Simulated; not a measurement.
# Te6Ag4Ti2, a composed functional: a self-consistent calculation at fixed positions

Program: an electronic-structure code (development build), plane waves with its own PAW datasets. The cell is a known structure type with other elements put in, then strained and with its atoms displaced. It was generated, and needn't be a real material.

## Input

Lengths are in Å, energies in eV and positions fractional. Keys for the starting density, mixing and convergence are left out.

```yaml
crystal:
  lattice:
    - [0.013647, 4.046841, -0.045617]
    - [10.229328, -1.989509, -0.098282]
    - [0.841195, 0.083388, -7.195253]
  atoms:
    - { symbol: Te, position: [0.433425, 0.842203, 0.866593] }
    - { symbol: Te, position: [0.612509, 0.138052, 0.108071] }
    - { symbol: Te, position: [0.057884, 0.201879, 0.667359] }
    - { symbol: Te, position: [0.867843, 0.828554, 0.334177] }
    - { symbol: Ag, position: [0.980424, 0.906634, 0.63495] }
    - { symbol: Ag, position: [0.089672, 0.086637, 0.338914] }
    - { symbol: Ag, position: [0.295999, 0.586871, 0.935616] }
    - { symbol: Ag, position: [0.696939, 0.436133, 0.086218] }
    - { symbol: Ti, position: [0.307532, 0.674294, 0.563698] }
    - { symbol: Ti, position: [0.63716, 0.277179, 0.494928] }
    - { symbol: Te, position: [0.251203, 0.480379, 0.291368] }
    - { symbol: Te, position: [0.831646, 0.482612, 0.735625] }
kpoints:
  mp_grid: { grid: [5, 2, 3], shift: [0.0, 0.5, 0.0] }
magnetization:
  spin_polarized: false
scf:
  occupations: { method: fermi_dirac }
  lower_state_search: "off"
hamiltonian:
  pseudopotentials: { kind: paw }
  xc:
    exchange: { pbe: { weight: 1.0, kappa: 1.123, mu: 0.1483 } }
    correlation: pbesol
basis:
  ecutwfc: 420
```

## Result

- Free energy: -76710.5268 eV per cell, -6392.5439 eV per atom (its zero depends on the PAW datasets)
- Energy extrapolated to zero smearing: -76710.4401 eV per cell
- Valence electrons: 196
- k-points at the start of the run: 15
- Spin: not polarised

Electrons near each atom are the smooth valence density's integral over a sphere (radii in Å: Te 1.40, Ag 1.40, Ti 1.40). The spheres may overlap, only waves up to 11 Å⁻¹ are summed, and the values aren't ionic charges.

| Atom | Electrons |
|---|---|
| Te 1 | 14.19 |
| Te 2 | 14.11 |
| Te 3 | 14.38 |
| Te 4 | 14.23 |
| Ag 5 | 18.35 |
| Ag 6 | 18.30 |
| Ag 7 | 18.39 |
| Ag 8 | 18.40 |
| Ti 9 | 10.68 |
| Ti 10 | 11.00 |
| Te 11 | 14.30 |
| Te 12 | 14.32 |

Long-wave Fourier components of the smooth valence density, as its integral over the cell times exp(-iG·r), in electrons:

| h k l | d, Å | Re | Im |
|---|---|---|---|
| 0 1 0 | 10.153 | -8.95 | -1.57 |
| 0 0 1 | 7.183 | -8.96 | 2.06 |
| 0 1 1 | 6.253 | -45.3 | -0.58 |
| 0 1 -1 | 5.540 | -7.48 | 6.55 |
| 0 2 0 | 5.076 | 17.7 | 1.70 |
| 0 2 1 | 4.420 | 12.0 | -17.0 |
| 1 0 0 | 3.971 | 14.2 | -2.14 |
| 1 -1 0 | 3.965 | 3.93 | 5.03 |
| 0 2 -1 | 3.917 | 28.5 | 4.60 |
| 0 0 2 | 3.592 | -7.24 | -5.28 |
| 1 0 1 | 3.547 | -31.4 | 10.8 |
| 0 1 2 | 3.531 | -32.1 | 3.68 |
| 1 1 0 | 3.479 | 40.0 | 1.06 |
| 1 -1 -1 | 3.476 | -25.1 | 19.1 |

This state isn't known to be the ground state.
